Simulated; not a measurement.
# Ti2As2, r2SCAN +U: a self-consistent calculation at fixed positions

Program: an electronic-structure code (development build), plane waves with its own PAW datasets. The cell is a known structure type with other elements put in, at an estimated volume. It was generated, and needn't be a real material.

## Input

Lengths are in Å, energies in eV and positions fractional. Keys for the starting density, mixing and convergence are left out.

```yaml
crystal:
  lattice:
    - [2.59708845, 2.59708845, 0.0]
    - [-2.59708845, 2.59708845, 0.0]
    - [0.0, 0.0, 5.1941769]
  atoms:
    - { symbol: Ti, position: [0.0, 0.0, 0.0], spin: 1.0 }
    - { symbol: Ti, position: [0.5, 0.5, 0.5], spin: 1.0 }
    - { symbol: As, position: [0.0, 0.0, 0.5] }
    - { symbol: As, position: [0.5, 0.5, 0.0] }
kpoints:
  mp_grid: { grid: [5, 5, 4], shift: [0.5, 0.5, 0.5] }
magnetization:
  spin_polarized: true
scf:
  occupations: { method: fermi_dirac, width: 0.0822 }
hamiltonian:
  pseudopotentials: { kind: paw }
  xc: r2scan
  hubbard:
    projectors: all-electron-ortho-atomic
    sites: [{ species: Ti, l: d, u_eff: 2.92 }]
basis:
  ecutwfc: 500
```

## Result

- Free energy: -14736.8050 eV per cell, -3684.2013 eV per atom (its zero depends on the PAW datasets)
- Energy extrapolated to zero smearing: -14736.8011 eV per cell
- Valence electrons: 54
- k-points at the start of the run: 50 (the crystal's symmetry wasn't imposed)
- Spin: collinear
- Total spin moment of the cell: about 2.0 μB

Electrons near each atom are the smooth valence density's integral over a sphere (radii in Å: Ti 1.40, As 1.40). The spheres may overlap, only waves up to 11 Å⁻¹ are summed, and the values aren't ionic charges. The spin moments are the program's own, from other spheres that don't overlap.

| Atom | Electrons | Spin moment, μB |
|---|---|---|
| Ti 1 | 10.90 | 0.89 |
| Ti 2 | 10.90 | 0.89 |
| As 3 | 14.50 | -0.06 |
| As 4 | 14.50 | -0.06 |

Long-wave Fourier components of the smooth valence density, as the integral over the cell of the density times exp(-iG·r), in electrons:

| h k l | d, Å | Re | Im |
|---|---|---|---|
| 0 1 1 | 2.999 | -5.76 | 0.00 |
| 0 1 -1 | 2.999 | -5.87 | 0.00 |
| 1 0 1 | 2.999 | -5.83 | 0.00 |
| 1 0 -1 | 2.999 | -5.83 | 0.00 |
| 0 0 2 | 2.597 | 31.0 | 0.00 |
| 1 1 0 | 2.597 | 31.0 | 0.00 |
| 1 -1 0 | 2.597 | 31.0 | 0.00 |
| 1 1 1 | 2.323 | -0.20 | 0.00 |
| 1 -1 -1 | 2.323 | 0.20 | 0.00 |
| 1 0 2 | 2.120 | -0.12 | 0.00 |
| 1 0 -2 | 2.120 | 0.12 | 0.00 |
| 0 2 0 | 1.836 | 21.6 | 0.00 |
| 1 1 2 | 1.836 | 21.7 | 0.00 |
| 1 1 -2 | 1.836 | 21.4 | 0.00 |

This state isn't known to be the ground state.
